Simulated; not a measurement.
# Gd3Pd7P4O, r2SCAN: a self-consistent calculation at fixed positions

Program: an electronic-structure code (development build), plane waves with its own PAW datasets. The cell is a crystal's, with a point defect. It was generated, and needn't be a real material.

## Input

Lengths are in Å, energies in eV and positions fractional. Keys for the starting density, mixing and convergence are left out.

```yaml
crystal:
  lattice:
    - [0.009814, 3.933199, 0.040262]
    - [7.850499, -1.947766, -0.04074]
    - [-2.201714, 1.884674, -7.634957]
  atoms:
    - { symbol: Gd, position: [0.674749, 0.688037, 0.317078] }
    - { symbol: Gd, position: [0.329751, 0.32035, 0.686889] }
    - { symbol: Gd, position: [0.00543, 0.002909, 0.99678] }
    - { symbol: Pd, position: [0.50658, 0.267563, 0.250435] }
    - { symbol: Pd, position: [0.478703, 0.721332, 0.736576] }
    - { symbol: Pd, position: [0.285011, 0.982832, 0.374115] }
    - { symbol: Pd, position: [0.689854, 0.023853, 0.647748] }
    - { symbol: Pd, position: [0.170324, 0.419387, 0.091809] }
    - { symbol: Pd, position: [0.811764, 0.579396, 0.900327] }
    - { symbol: Pd, position: [0.003516, 0.511514, 0.501558] }
    - { symbol: P, position: [0.342002, 0.753175, 0.065339] }
    - { symbol: P, position: [0.653711, 0.248053, 0.942561] }
    - { symbol: P, position: [0.095396, 0.822214, 0.605131] }
    - { symbol: P, position: [0.888495, 0.177574, 0.386267] }
    - { symbol: O, position: [0.3947, 0.569441, 0.554449] }
kpoints:
  mp_grid: { grid: [5, 3, 3], shift: [0.0, 0.5, 0.5] }
magnetization:
  spin_polarized: false
scf:
  occupations: { method: fermi_dirac, width: 0.0254 }
  lower_state_search: standard
hamiltonian:
  pseudopotentials: { kind: paw }
  xc: r2scan
basis:
  ecutwfc: 500
```

## Result

- Free energy: -80526.5901 eV per cell, -5368.4393 eV per atom (its zero depends on the PAW datasets)
- Energy extrapolated to zero smearing: -80526.5744 eV per cell
- Valence electrons: 206
- k-points at the start of the run: 23
- Spin: not polarised

Electrons near each atom are the smooth valence density's integral over a sphere (radii in Å: Gd 1.40, Pd 1.40, P 1.39, O 0.95). The spheres may overlap, only waves up to 11 Å⁻¹ are summed, and the values aren't ionic charges.

| Atom | Electrons |
|---|---|
| Gd 1 | 15.98 |
| Gd 2 | 15.95 |
| Gd 3 | 15.89 |
| Pd 4 | 17.57 |
| Pd 5 | 18.47 |
| Pd 6 | 17.56 |
| Pd 7 | 17.54 |
| Pd 8 | 17.45 |
| Pd 9 | 17.45 |
| Pd 10 | 18.51 |
| P 11 | 4.71 |
| P 12 | 4.84 |
| P 13 | 5.01 |
| P 14 | 4.84 |
| O 15 | 6.35 |

Long-wave Fourier components of the smooth valence density, as its integral over the cell times exp(-iG·r), in electrons:

| h k l | d, Å | Re | Im |
|---|---|---|---|
| 0 0 1 | 7.660 | -13.0 | 4.26 |
| 0 1 0 | 7.554 | -15.7 | 2.63 |
| 0 1 -1 | 6.314 | 8.50 | -2.98 |
| 0 1 1 | 4.764 | -18.2 | -7.78 |
| 0 1 -2 | 3.871 | 14.9 | -1.40 |
| 0 2 -1 | 3.830 | -11.4 | 1.55 |
| 0 0 2 | 3.830 | -3.61 | -3.69 |
| 0 2 0 | 3.777 | 18.5 | -7.98 |
| 1 0 0 | 3.772 | -11.6 | -4.57 |
| 1 -1 1 | 3.738 | -6.57 | -2.86 |
| 1 -1 0 | 3.652 | 12.3 | 2.53 |
| 1 0 1 | 3.618 | 7.47 | 0.93 |
| 1 0 -1 | 3.190 | 25.0 | 7.18 |
| 0 2 -2 | 3.157 | 31.0 | -2.58 |

This state isn't known to be the ground state.
